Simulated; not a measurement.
# Fe2O4Ag2, PBE: a self-consistent calculation at fixed positions

Program: an electronic-structure code (development build), plane waves with its own PAW datasets. The cell is strained, with displaced atoms. It was generated, and needn't be a real material.

## Input

Lengths are in Å, energies in eV and positions fractional. Keys for the starting density, mixing and convergence are left out.

```yaml
crystal:
  lattice:
    - [1.476992, 2.583648, -0.008795]
    - [-1.480041, 2.585408, 0.003325]
    - [-0.049436, -0.012881, 12.291123]
  atoms:
    - { symbol: Fe, position: [0.027028, 0.93798, 0.996282] }
    - { symbol: Fe, position: [0.02892, 0.031488, 0.495351] }
    - { symbol: O, position: [0.274086, 0.397146, 0.093391] }
    - { symbol: O, position: [0.736505, 0.62692, 0.582022] }
    - { symbol: O, position: [0.328723, 0.301166, 0.416066] }
    - { symbol: O, position: [0.698921, 0.677909, 0.930894] }
    - { symbol: Ag, position: [0.356009, 0.295818, 0.24979] }
    - { symbol: Ag, position: [0.662588, 0.630449, 0.743501] }
kpoints:
  mp_grid: { grid: [7, 7, 2], shift: [0.5, 0.5, 0.5] }
magnetization:
  spin_polarized: false
scf:
  occupations: { method: fermi_dirac }
  lower_state_search: "off"
hamiltonian:
  pseudopotentials: { kind: paw }
  xc: pbe
basis:
  ecutwfc: 420
```

## Result

- Free energy: -26406.5794 eV per cell, -3300.8224 eV per atom (its zero depends on the PAW datasets)
- Energy extrapolated to zero smearing: -26406.4221 eV per cell
- Valence electrons: 94
- k-points at the start of the run: 49
- Spin: not polarised

Electrons near each atom are the smooth valence density's integral over a sphere (radii in Å: Fe 1.40, O 0.95, Ag 1.40). The spheres may overlap, only waves up to 11 Å⁻¹ are summed, and the values aren't ionic charges.

| Atom | Electrons |
|---|---|
| Fe 1 | 16.82 |
| Fe 2 | 16.55 |
| O 3 | 5.68 |
| O 4 | 5.67 |
| O 5 | 5.71 |
| O 6 | 5.73 |
| Ag 7 | 18.31 |
| Ag 8 | 18.12 |

Long-wave Fourier components of the smooth valence density, as its integral over the cell times exp(-iG·r), in electrons:

| h k l | d, Å | Re | Im |
|---|---|---|---|
| 0 0 1 | 12.291 | -0.70 | -0.96 |
| 0 0 2 | 6.145 | 6.41 | -0.77 |
| 0 0 3 | 4.097 | 2.10 | -0.24 |
| 0 0 4 | 3.073 | 40.1 | 5.65 |
| 1 1 0 | 2.584 | 0.30 | -2.64 |
| 0 1 0 | 2.568 | 0.04 | -0.36 |
| 1 0 0 | 2.565 | 3.69 | -2.55 |
| 1 1 -1 | 2.530 | -24.1 | 3.67 |
| 1 1 1 | 2.528 | 26.2 | 10.2 |
| 0 1 1 | 2.517 | -25.5 | 3.43 |
| 1 0 -1 | 2.515 | 25.6 | -2.07 |
| 0 1 -1 | 2.511 | 23.4 | 11.6 |
| 1 0 1 | 2.507 | -24.5 | 1.02 |
| 0 0 5 | 2.458 | -1.43 | 2.03 |

This state isn't known to be the ground state.
